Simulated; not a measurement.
# Si2Os2Ho, a composed functional: a self-consistent calculation at fixed positions

Program: an electronic-structure code (development build), plane waves with its own PAW datasets. The cell is a known structure type with other elements put in, at an estimated volume. It was generated, and needn't be a real material.

## Input

Lengths are in Å, energies in eV and positions fractional. Keys for the starting density, mixing and convergence are left out.

```yaml
crystal:
  lattice:
    - [0.0, 4.095986, 0.0]
    - [4.095986, 0.0, 0.0]
    - [2.047993, 2.047993, -4.859108]
  atoms:
    - { symbol: Si, position: [0.375, 0.375, 0.25] }
    - { symbol: Si, position: [0.625, 0.625, 0.75] }
    - { symbol: Os, position: [0.75, 0.25, 0.5] }
    - { symbol: Os, position: [0.25, 0.75, 0.5] }
    - { symbol: Ho, position: [0.0, 0.0, 0.0] }
kpoints:
  mp_grid: { grid: [5, 5, 4], shift: [0.0, 0.0, 0.0] }
magnetization:
  spin_polarized: false
scf:
  occupations: { method: tetrahedron }
  lower_state_search: "off"
hamiltonian:
  pseudopotentials: { kind: paw }
  xc: { exchange: b88, correlation: none }
basis:
  ecutwfc: 420
```

## Result

- Free energy: -35083.2911 eV per cell, -7016.6582 eV per atom (its zero depends on the PAW datasets)
- Valence electrons: 61
- k-points at the start of the run: 33
- Spin: not polarised

Electrons near each atom are the smooth valence density's integral over a sphere (radii in Å: Si 1.40, Os 1.40, Ho 1.40). The spheres may overlap, only waves up to 11 Å⁻¹ are summed, and the values aren't ionic charges.

| Atom | Electrons |
|---|---|
| Si 1 | 4.24 |
| Si 2 | 4.24 |
| Os 3 | 15.21 |
| Os 4 | 15.21 |
| Ho 5 | 18.99 |

Long-wave Fourier components of the smooth valence density, as its integral over the cell times exp(-iG·r), in electrons:

| h k l | d, Å | Re | Im |
|---|---|---|---|
| 0 0 1 | 4.859 | -8.31 | 0.00 |
| 0 1 0 | 3.774 | 13.0 | 0.00 |
| 0 1 1 | 3.774 | 13.0 | 0.00 |
| 1 0 0 | 3.774 | 13.0 | 0.00 |
| 1 0 1 | 3.774 | 13.0 | 0.00 |
| 1 1 1 | 2.896 | -2.30 | 0.00 |
| 1 -1 0 | 2.896 | -2.31 | 0.00 |
| 0 1 2 | 2.541 | 12.9 | 0.00 |
| 0 1 -1 | 2.541 | 12.9 | 0.00 |
| 1 0 2 | 2.541 | 12.9 | 0.00 |
| 1 0 -1 | 2.541 | 12.9 | 0.00 |
| 1 1 0 | 2.488 | 26.2 | 0.00 |
| 1 1 2 | 2.488 | 26.2 | 0.00 |
| 1 -1 1 | 2.488 | 26.2 | 0.00 |

A later search on this cell and these settings reached a state 3.7 meV per atom lower, so the state above isn't the ground state.
